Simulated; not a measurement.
# RhSe2, PBEsol: a self-consistent calculation at fixed positions

Program: an electronic-structure code (development build), plane waves with its own PAW datasets. The cell is a known structure type with other elements put in, at an estimated volume. It was generated, and needn't be a real material.

## Input

Lengths are in Å, energies in eV and positions fractional. Keys for the starting density, mixing and convergence are left out.

```yaml
crystal:
  lattice:
    - [3.64468133, 0.0, 0.0]
    - [-1.82234066, 3.1563873, 0.0]
    - [0.0, 0.0, 4.95418277]
  atoms:
    - { symbol: Rh, position: [0.0, 0.0, 0.0] }
    - { symbol: Se, position: [0.33333, 0.66667, 0.25] }
    - { symbol: Se, position: [0.66667, 0.33333, 0.75] }
kpoints:
  mp_grid: { grid: [6, 6, 4], shift: [0.0, 0.0, 0.0] }
magnetization:
  spin_polarized: false
scf:
  occupations: { method: gaussian, width: 0.2864 }
  lower_state_search: "off"
hamiltonian:
  pseudopotentials: { kind: paw }
  xc: pbesol
basis:
  ecutwfc: 420
```

## Result

- Free energy: -17188.3780 eV per cell, -5729.4593 eV per atom (its zero depends on the PAW datasets)
- Energy extrapolated to zero smearing: -17188.3386 eV per cell
- Valence electrons: 49
- k-points at the start of the run: 24
- Spin: not polarised

Electrons near each atom are the smooth valence density's integral over a sphere (radii in Å: Rh 1.40, Se 1.40). The spheres may overlap, only waves up to 11 Å⁻¹ are summed, and the values aren't ionic charges.

| Atom | Electrons |
|---|---|
| Rh 1 | 16.62 |
| Se 2 | 15.12 |
| Se 3 | 15.12 |

Long-wave Fourier components of the smooth valence density, as the integral over the cell of the density times exp(-iG·r), in electrons:

| h k l | d, Å | Re | Im |
|---|---|---|---|
| 0 0 1 | 4.954 | 14.1 | 0.00 |
| 0 1 0 | 3.156 | -0.02 | 0.00 |
| 1 0 0 | 3.156 | -0.02 | 0.00 |
| 1 -1 0 | 3.156 | -0.02 | 0.00 |
| 0 1 1 | 2.662 | 26.8 | 0.00 |
| 0 1 -1 | 2.662 | -7.71 | 0.00 |
| 1 0 1 | 2.662 | -7.71 | 0.00 |
| 1 0 -1 | 2.662 | 26.8 | 0.00 |
| 1 -1 1 | 2.662 | 26.8 | 0.00 |
| 1 -1 -1 | 2.662 | -7.71 | 0.00 |
| 0 0 2 | 2.477 | -9.99 | 0.00 |
| 0 1 2 | 1.949 | 13.9 | 0.00 |
| 0 1 -2 | 1.949 | 14.0 | 0.00 |
| 1 0 2 | 1.949 | 14.0 | 0.00 |

This state isn't known to be the ground state.
